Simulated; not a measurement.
# Tl4Pt6Se4, r2SCAN: a self-consistent calculation at fixed positions

Program: an electronic-structure code (development build), plane waves with its own PAW datasets. The cell is a known structure type with other elements put in, at an estimated volume. It was generated, and needn't be a real material.

## Input

Lengths are in Å, energies in eV and positions fractional. Keys for the starting density, mixing and convergence are left out.

```yaml
crystal:
  lattice:
    - [-4.314145, 4.314145, 4.314145]
    - [4.314145, -4.314145, 4.314145]
    - [4.314145, 4.314145, -4.314145]
  atoms:
    - { symbol: Tl, position: [0.5, 0.0, 0.4864] }
    - { symbol: Tl, position: [0.0136, 0.0136, 0.0136] }
    - { symbol: Tl, position: [0.0, 0.4864, 0.5] }
    - { symbol: Tl, position: [0.4864, 0.5, 0.0] }
    - { symbol: Pt, position: [0.25, 0.5367, 0.2867] }
    - { symbol: Pt, position: [0.75, 0.9633, 0.2133] }
    - { symbol: Pt, position: [0.2867, 0.25, 0.5367] }
    - { symbol: Pt, position: [0.2133, 0.75, 0.9633] }
    - { symbol: Pt, position: [0.5367, 0.2867, 0.25] }
    - { symbol: Pt, position: [0.9633, 0.2133, 0.75] }
    - { symbol: Se, position: [0.9484, 0.5, 0.0] }
    - { symbol: Se, position: [0.0, 0.9484, 0.5] }
    - { symbol: Se, position: [0.5516, 0.5516, 0.5516] }
    - { symbol: Se, position: [0.5, 0.0, 0.9484] }
kpoints:
  mp_grid: { grid: [3, 3, 3], shift: [0.0, 0.0, 0.0] }
magnetization:
  spin_polarized: false
scf:
  occupations: { method: fermi_dirac }
  lower_state_search: "off"
hamiltonian:
  pseudopotentials: { kind: paw }
  xc: r2scan
basis:
  ecutwfc: 500
```

## Result

- Free energy: -142971.2703 eV per cell, -10212.2336 eV per atom (its zero depends on the PAW datasets)
- Energy extrapolated to zero smearing: -142971.1694 eV per cell
- Valence electrons: 224
- k-points at the start of the run: 4
- Spin: not polarised

Electrons near each atom are the smooth valence density's integral over a sphere (radii in Å: Tl 1.40, Pt 1.40, Se 1.40). The spheres may overlap, only waves up to 11 Å⁻¹ are summed, and the values aren't ionic charges.

| Atom | Electrons |
|---|---|
| Tl 1 | 11.22 |
| Tl 2 | 11.22 |
| Tl 3 | 11.22 |
| Tl 4 | 11.22 |
| Pt 5 | 17.07 |
| Pt 6 | 17.07 |
| Pt 7 | 17.07 |
| Pt 8 | 17.07 |
| Pt 9 | 17.07 |
| Pt 10 | 17.07 |
| Se 11 | 15.34 |
| Se 12 | 15.34 |
| Se 13 | 15.34 |
| Se 14 | 15.34 |

Long-wave Fourier components of the smooth valence density, as its integral over the cell times exp(-iG·r), in electrons:

| h k l | d, Å | Re | Im |
|---|---|---|---|
| 0 0 1 | 6.101 | 0.00 | -16.2 |
| 0 1 0 | 6.101 | 0.00 | -16.2 |
| 0 1 -1 | 6.101 | 0.00 | 16.2 |
| 1 0 0 | 6.101 | 0.00 | -16.2 |
| 1 0 -1 | 6.101 | 0.00 | -16.2 |
| 1 -1 0 | 6.101 | 0.00 | 16.2 |
| 1 1 -1 | 4.314 | -37.3 | 0.00 |
| 1 -1 1 | 4.314 | -37.3 | 0.00 |
| 1 -1 -1 | 4.314 | -37.3 | 0.00 |
| 0 1 1 | 3.522 | 8.58 | 21.3 |
| 0 1 -2 | 3.522 | 8.58 | 21.3 |
| 1 0 1 | 3.522 | 8.58 | 21.3 |
| 1 0 -2 | 3.522 | -8.58 | -21.3 |
| 1 -2 0 | 3.522 | 8.58 | 21.3 |

This state isn't known to be the ground state.
